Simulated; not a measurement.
# ZnAl2Se4, PBE: a self-consistent calculation at fixed positions

Program: an electronic-structure code (development build), plane waves with its own PAW datasets. The cell is strained, with displaced atoms. It was generated, and needn't be a real material.

## Input

Lengths are in Å, energies in eV and positions fractional. Keys for the starting density, mixing and convergence are left out.

```yaml
crystal:
  lattice:
    - [-0.054279, 5.497989, -0.035183]
    - [5.421405, -0.054279, -0.028478]
    - [2.711767, 2.756699, -5.383194]
  atoms:
    - { symbol: Zn, position: [0.989414, 0.005194, 0.999535] }
    - { symbol: Al, position: [0.752462, 0.265724, 0.493207] }
    - { symbol: Se, position: [0.376296, 0.399379, 0.736505] }
    - { symbol: Se, position: [0.613479, 0.109041, 0.254963] }
    - { symbol: Se, position: [0.874399, 0.864057, 0.746742] }
    - { symbol: Se, position: [0.126401, 0.619051, 0.250488] }
    - { symbol: Al, position: [0.51481, 0.494091, 0.984458] }
kpoints:
  mp_grid: { grid: [4, 4, 4], shift: [0.0, 0.0, 0.5] }
magnetization:
  spin_polarized: false
scf:
  occupations: { method: methfessel_paxton, width: 0.0928 }
  lower_state_search: "off"
hamiltonian:
  pseudopotentials: { kind: paw }
  xc: pbe
basis:
  ecutwfc: 420
```

## Result

- Free energy: -26275.6173 eV per cell, -3753.6596 eV per atom (its zero depends on the PAW datasets)
- Energy extrapolated to zero smearing: -26275.6173 eV per cell
- Valence electrons: 82
- k-points at the start of the run: 32
- Spin: not polarised

Electrons near each atom are the smooth valence density's integral over a sphere (radii in Å: Zn 1.40, Al 1.40, Se 1.40). The spheres may overlap, only waves up to 11 Å⁻¹ are summed, and the values aren't ionic charges.

| Atom | Electrons |
|---|---|
| Zn 1 | 11.51 |
| Al 2 | 2.38 |
| Se 3 | 15.25 |
| Se 4 | 15.23 |
| Se 5 | 15.26 |
| Se 6 | 15.26 |
| Al 7 | 2.47 |

Long-wave Fourier components of the smooth valence density, as its integral over the cell times exp(-iG·r), in electrons:

| h k l | d, Å | Re | Im |
|---|---|---|---|
| 0 0 1 | 5.351 | 8.50 | 0.06 |
| 1 0 1 | 4.916 | 8.65 | 0.24 |
| 1 0 0 | 4.864 | 7.84 | 1.60 |
| 0 1 1 | 4.856 | 7.61 | -0.89 |
| 0 1 0 | 4.815 | 7.04 | 1.06 |
| 1 -1 0 | 3.899 | 9.16 | 2.64 |
| 1 1 1 | 3.821 | 9.23 | 2.33 |
| 1 -1 1 | 3.153 | 8.93 | 45.8 |
| 1 -1 -1 | 3.149 | 9.00 | -44.3 |
| 1 1 2 | 3.135 | 12.6 | -44.4 |
| 1 1 0 | 3.086 | 8.32 | 44.4 |
| 1 0 2 | 3.010 | 7.16 | 1.90 |
| 0 1 2 | 2.995 | 8.66 | -1.41 |
| 1 0 -1 | 2.975 | 9.38 | 0.14 |

This state isn't known to be the ground state.
